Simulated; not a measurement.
# Ca2F3P, a composed functional: a self-consistent calculation at fixed positions

Program: an electronic-structure code (development build), plane waves with its own PAW datasets. The cell is a crystal's, with a point defect. It was generated, and needn't be a real material.

## Input

Lengths are in Å, energies in eV and positions fractional. Keys for the starting density, mixing and convergence are left out.

```yaml
crystal:
  lattice:
    - [-2.87508, 5.698548, 2.819101]
    - [2.840696, -0.009706, 2.804127]
    - [2.838167, 2.834406, -0.007177]
  atoms:
    - { symbol: Ca, position: [0.981259, 0.998158, 0.992226] }
    - { symbol: Ca, position: [0.51003, 0.49016, 0.00876] }
    - { symbol: F, position: [0.120983, 0.364417, 0.261635] }
    - { symbol: F, position: [0.619438, 0.90865, 0.244026] }
    - { symbol: F, position: [0.373486, 0.120251, 0.753957] }
    - { symbol: P, position: [0.87701, 0.613927, 0.761289] }
kpoints:
  mp_grid: { grid: [3, 5, 6], shift: [0.0, 0.0, 0.5] }
magnetization:
  spin_polarized: false
scf:
  occupations: { method: fermi_dirac, width: 0.0403 }
  lower_state_search: "off"
hamiltonian:
  pseudopotentials: { kind: paw }
  xc: { exchange: rpbe, correlation: pbe }
basis:
  ecutwfc: 420
```

## Result

- Free energy: -6835.7063 eV per cell, -1139.2844 eV per atom (its zero depends on the PAW datasets)
- Energy extrapolated to zero smearing: -6835.6827 eV per cell
- Valence electrons: 46
- k-points at the start of the run: 45
- Spin: not polarised

Electrons near each atom are the smooth valence density's integral over a sphere (radii in Å: Ca 1.40, F 0.96, P 1.39). The spheres may overlap, only waves up to 11 Å⁻¹ are summed, and the values aren't ionic charges.

| Atom | Electrons |
|---|---|
| Ca 1 | 8.90 |
| Ca 2 | 8.56 |
| F 3 | 6.68 |
| F 4 | 6.71 |
| F 5 | 6.72 |
| P 6 | 4.61 |

Long-wave Fourier components of the smooth valence density, as its integral over the cell times exp(-iG·r), in electrons:

| h k l | d, Å | Re | Im |
|---|---|---|---|
| 1 0 0 | 6.572 | -1.83 | -0.47 |
| 1 0 1 | 3.422 | 2.07 | -0.20 |
| 0 1 1 | 3.419 | 1.75 | 2.31 |
| 0 1 0 | 3.396 | 3.59 | -4.05 |
| 2 0 0 | 3.286 | 12.5 | -2.82 |
| 1 -1 0 | 3.275 | 10.6 | 3.25 |
| 0 0 1 | 3.271 | 12.2 | -3.57 |
| 1 1 1 | 3.260 | 12.7 | 4.21 |
| 1 -1 -1 | 2.848 | -6.75 | -1.38 |
| 2 0 1 | 2.844 | -7.18 | 0.28 |
| 1 1 0 | 2.811 | -6.92 | 0.81 |
| 2 -1 0 | 2.616 | -1.58 | 3.85 |
| 1 0 -1 | 2.601 | -3.14 | 3.39 |
| 2 1 1 | 2.591 | -3.48 | 5.16 |

This state isn't known to be the ground state.
